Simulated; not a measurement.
# Ni4Si2O8, PBE +U: a self-consistent calculation at fixed positions

Program: an electronic-structure code (development build), plane waves with its own PAW datasets. The cell matches entry 9005821 of the Crystallography Open Database, at 0.970 times its volume per atom.

## Input

Lengths are in Å, energies in eV and positions fractional. Keys for the starting density, mixing and convergence are left out.

```yaml
crystal:
  lattice:
    - [0.0, 4.00454319, 4.00454319]
    - [4.00454319, 0.0, 4.00454319]
    - [4.00454319, 4.00454319, 0.0]
  atoms:
    - { symbol: Ni, position: [0.625, 0.625, 0.625] }
    - { symbol: Ni, position: [0.125, 0.625, 0.625] }
    - { symbol: Ni, position: [0.625, 0.625, 0.125] }
    - { symbol: Ni, position: [0.625, 0.125, 0.625] }
    - { symbol: Si, position: [0.0, 0.0, 0.0] }
    - { symbol: Si, position: [0.25, 0.25, 0.25] }
    - { symbol: O, position: [0.3685, 0.3685, 0.3685] }
    - { symbol: O, position: [0.3555, 0.8815, 0.8815] }
    - { symbol: O, position: [0.3685, 0.3685, 0.8945] }
    - { symbol: O, position: [0.8815, 0.3555, 0.8815] }
    - { symbol: O, position: [0.8945, 0.3685, 0.3685] }
    - { symbol: O, position: [0.8815, 0.8815, 0.8815] }
    - { symbol: O, position: [0.3685, 0.8945, 0.3685] }
    - { symbol: O, position: [0.8815, 0.8815, 0.3555] }
kpoints:
  mp_grid: { grid: [4, 4, 4], shift: [0.0, 0.0, 0.0] }
magnetization:
  spin_polarized: true
scf:
  occupations: { method: fermi_dirac }
hamiltonian:
  pseudopotentials: { kind: paw }
  xc: pbe
  hubbard:
    projectors: all-electron-ortho-atomic
    sites: [{ species: Ni, l: d, u_eff: 3.13 }]
basis:
  ecutwfc: 420
```

## Result

- Free energy: -29168.7405 eV per cell, -2083.4815 eV per atom (its zero depends on the PAW datasets)
- Energy extrapolated to zero smearing: -29168.7405 eV per cell
- Valence electrons: 128
- k-points at the start of the run: 36 (the crystal's symmetry wasn't imposed)
- Spin: collinear
- Total spin moment of the cell: about 8.0 μB

Electrons near each atom are the smooth valence density's integral over a sphere (radii in Å: Ni 1.38, Si 1.40, O 0.95). The spheres may overlap, only waves up to 11 Å⁻¹ are summed, and the values aren't ionic charges. The spin moments are the program's own, from other spheres that don't overlap.

| Atom | Electrons | Spin moment, μB |
|---|---|---|
| Ni 1 | 17.74 | 1.64 |
| Ni 2 | 17.74 | 1.64 |
| Ni 3 | 17.74 | 1.64 |
| Ni 4 | 17.74 | 1.64 |
| Si 5 | 6.93 | 0.01 |
| Si 6 | 6.93 | 0.01 |
| O 7 | 5.88 | 0.13 |
| O 8 | 5.88 | 0.13 |
| O 9 | 5.88 | 0.13 |
| O 10 | 5.88 | 0.13 |
| O 11 | 5.88 | 0.13 |
| O 12 | 5.88 | 0.13 |
| O 13 | 5.88 | 0.13 |
| O 14 | 5.88 | 0.13 |

Long-wave Fourier components of the smooth valence density, as its integral over the cell times exp(-iG·r), in electrons:

| h k l | d, Å | Re | Im |
|---|---|---|---|
| 0 0 1 | 4.624 | -18.1 | 18.1 |
| 0 1 0 | 4.624 | -18.1 | 18.1 |
| 1 0 0 | 4.624 | -18.1 | 18.1 |
| 1 1 1 | 4.624 | -18.1 | -18.1 |
| 0 1 -1 | 2.832 | 1.70 | 0.00 |
| 1 0 -1 | 2.832 | 1.70 | 0.00 |
| 1 1 2 | 2.832 | 1.70 | 0.00 |
| 1 -1 0 | 2.832 | 1.70 | 0.00 |
| 1 2 1 | 2.832 | 1.70 | 0.00 |
| 2 1 1 | 2.832 | 1.70 | 0.00 |
| 0 1 2 | 2.415 | 17.8 | 17.8 |
| 0 2 1 | 2.415 | 17.8 | 17.8 |
| 1 0 2 | 2.415 | 17.8 | 17.8 |
| 1 1 -1 | 2.415 | 17.8 | -17.8 |

This state isn't known to be the ground state.
